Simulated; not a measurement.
# As2O6Sb2, r2SCAN: a self-consistent calculation at fixed positions

Program: an electronic-structure code (development build), plane waves with its own PAW datasets. The cell is a slab in vacuum. It was generated, and needn't be a real material.

## Input

Lengths are in Å, energies in eV and positions fractional. Keys for the starting density, mixing and convergence are left out.

```yaml
crystal:
  lattice:
    - [5.337071, 0.0, 0.0]
    - [0.016241, -6.405495, 0.0]
    - [0.0, 0.0, 20.25909782]
  atoms:
    - { symbol: As, position: [0.448391, 0.311931, 0.58043541] }
    - { symbol: As, position: [0.942376, 0.82164, 0.57913886] }
    - { symbol: O, position: [0.148725, 0.896726, 0.48037328] }
    - { symbol: O, position: [0.594266, 0.786117, 0.41956459] }
    - { symbol: O, position: [0.606557, 0.993784, 0.54175241] }
    - { symbol: O, position: [0.247375, 0.392912, 0.48022997] }
    - { symbol: O, position: [0.79803, 0.503846, 0.54005121] }
    - { symbol: O, position: [0.798729, 0.281879, 0.42182948] }
    - { symbol: Sb, position: [0.461797, 0.894292, 0.48054694] }
    - { symbol: Sb, position: [0.942525, 0.393829, 0.47889745] }
kpoints:
  mp_grid: { grid: [4, 3, 1], shift: [0.0, 0.0, 0.0] }
magnetization:
  spin_polarized: false
scf:
  occupations: { method: fermi_dirac }
  lower_state_search: "off"
hamiltonian:
  pseudopotentials: { kind: paw }
  xc: r2scan
efield:
  axis: 3
  dipole_correction: true
  amplitude: 0.131
basis:
  ecutwfc: 500
```

## Result

- Free energy: -26112.2794 eV per cell, -2611.2279 eV per atom (its zero depends on the PAW datasets)
- Energy extrapolated to zero smearing: -26112.2078 eV per cell
- Valence electrons: 96
- k-points at the start of the run: 7
- Spin: not polarised

Electrons near each atom are the smooth valence density's integral over a sphere (radii in Å: As 1.40, O 0.95, Sb 1.40). The spheres may overlap, only waves up to 11 Å⁻¹ are summed, and the values aren't ionic charges.

| Atom | Electrons |
|---|---|
| As 1 | 13.50 |
| As 2 | 13.51 |
| O 3 | 5.84 |
| O 4 | 5.95 |
| O 5 | 5.99 |
| O 6 | 5.90 |
| O 7 | 5.94 |
| O 8 | 5.99 |
| Sb 9 | 16.16 |
| Sb 10 | 16.32 |

Long-wave Fourier components of the smooth valence density, as the integral over the cell of the density times exp(-iG·r), in electrons:

| h k l | d, Å | Re | Im |
|---|---|---|---|
| 0 0 1 | 20.259 | -89.1 | 6.19 |
| 0 0 2 | 10.130 | 70.4 | -9.88 |
| 0 0 3 | 6.753 | -45.3 | 9.66 |
| 0 1 0 | 6.405 | 0.97 | -0.19 |
| 0 1 1 | 6.107 | -0.73 | 0.48 |
| 0 1 -1 | 6.107 | -1.00 | -0.22 |
| 0 1 2 | 5.414 | 0.47 | -0.63 |
| 0 1 -2 | 5.414 | 0.69 | 0.68 |
| 1 0 0 | 5.337 | -2.86 | 8.96 |
| 1 0 1 | 5.161 | 3.12 | -7.47 |
| 1 0 -1 | 5.161 | 1.55 | -7.78 |
| 0 0 4 | 5.065 | 20.4 | -5.56 |
| 1 0 2 | 4.722 | -1.60 | 3.92 |
| 1 0 -2 | 4.722 | -0.25 | 4.04 |

This state isn't known to be the ground state.
